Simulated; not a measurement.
# Au2NaCrF6, PBE: a self-consistent calculation at fixed positions

Program: an electronic-structure code (development build), plane waves with its own PAW datasets. The cell is a known structure type with other elements put in, then strained and with its atoms displaced. It was generated, and needn't be a real material.

## Input

Lengths are in Å, energies in eV and positions fractional. Keys for the starting density, mixing and convergence are left out.

```yaml
crystal:
  lattice:
    - [0.025086, 3.790439, 3.819617]
    - [3.836655, 0.019212, 3.825491]
    - [3.832704, 3.792362, 0.023163]
  atoms:
    - { symbol: Au, position: [0.246486, 0.239839, 0.261481] }
    - { symbol: Au, position: [0.753595, 0.746308, 0.751139] }
    - { symbol: Na, position: [0.501095, 0.502923, 0.49759] }
    - { symbol: Cr, position: [0.009904, 0.994831, 0.988972] }
    - { symbol: F, position: [0.767904, 0.234432, 0.227389] }
    - { symbol: F, position: [0.230922, 0.760731, 0.235073] }
    - { symbol: F, position: [0.23493, 0.761435, 0.770626] }
    - { symbol: F, position: [0.767109, 0.23207, 0.772589] }
    - { symbol: F, position: [0.224768, 0.228605, 0.775381] }
    - { symbol: F, position: [0.770281, 0.768169, 0.230523] }
kpoints:
  mp_grid: { grid: [4, 4, 4], shift: [0.5, 0.0, 0.0] }
magnetization:
  spin_polarized: false
scf:
  occupations: { method: fermi_dirac }
  lower_state_search: "off"
hamiltonian:
  pseudopotentials: { kind: paw }
  xc: pbe
basis:
  ecutwfc: 420
```

## Result

- Free energy: -36009.0671 eV per cell, -3600.9067 eV per atom (its zero depends on the PAW datasets)
- Energy extrapolated to zero smearing: -36008.9042 eV per cell
- Valence electrons: 103
- k-points at the start of the run: 32
- Spin: not polarised

Electrons near each atom are the smooth valence density's integral over a sphere (radii in Å: Au 1.40, Na 1.40, Cr 1.40, F 0.96). The spheres may overlap, only waves up to 11 Å⁻¹ are summed, and the values aren't ionic charges.

| Atom | Electrons |
|---|---|
| Au 1 | 17.61 |
| Au 2 | 17.61 |
| Na 3 | 9.18 |
| Cr 4 | 16.68 |
| F 5 | 6.74 |
| F 6 | 6.77 |
| F 7 | 6.78 |
| F 8 | 6.78 |
| F 9 | 6.79 |
| F 10 | 6.76 |

Long-wave Fourier components of the smooth valence density, as its integral over the cell times exp(-iG·r), in electrons:

| h k l | d, Å | Re | Im |
|---|---|---|---|
| 1 1 1 | 4.419 | 8.03 | 0.54 |
| 0 1 0 | 4.390 | 7.86 | 0.58 |
| 0 0 1 | 4.384 | 7.44 | 0.59 |
| 1 0 0 | 4.381 | 8.65 | -0.58 |
| 0 1 1 | 3.822 | 2.10 | 0.59 |
| 1 1 0 | 3.811 | 2.36 | -1.60 |
| 1 0 1 | 3.782 | 2.25 | 1.38 |
| 1 2 1 | 2.709 | 26.6 | 1.32 |
| 1 1 2 | 2.696 | 26.6 | 0.11 |
| 2 1 1 | 2.690 | 26.7 | -0.55 |
| 1 0 -1 | 2.688 | 26.6 | -0.31 |
| 1 -1 0 | 2.681 | 26.3 | -1.23 |
| 0 1 -1 | 2.678 | 26.4 | 0.55 |
| 1 2 2 | 2.311 | 1.15 | 1.07 |

This state isn't known to be the ground state.
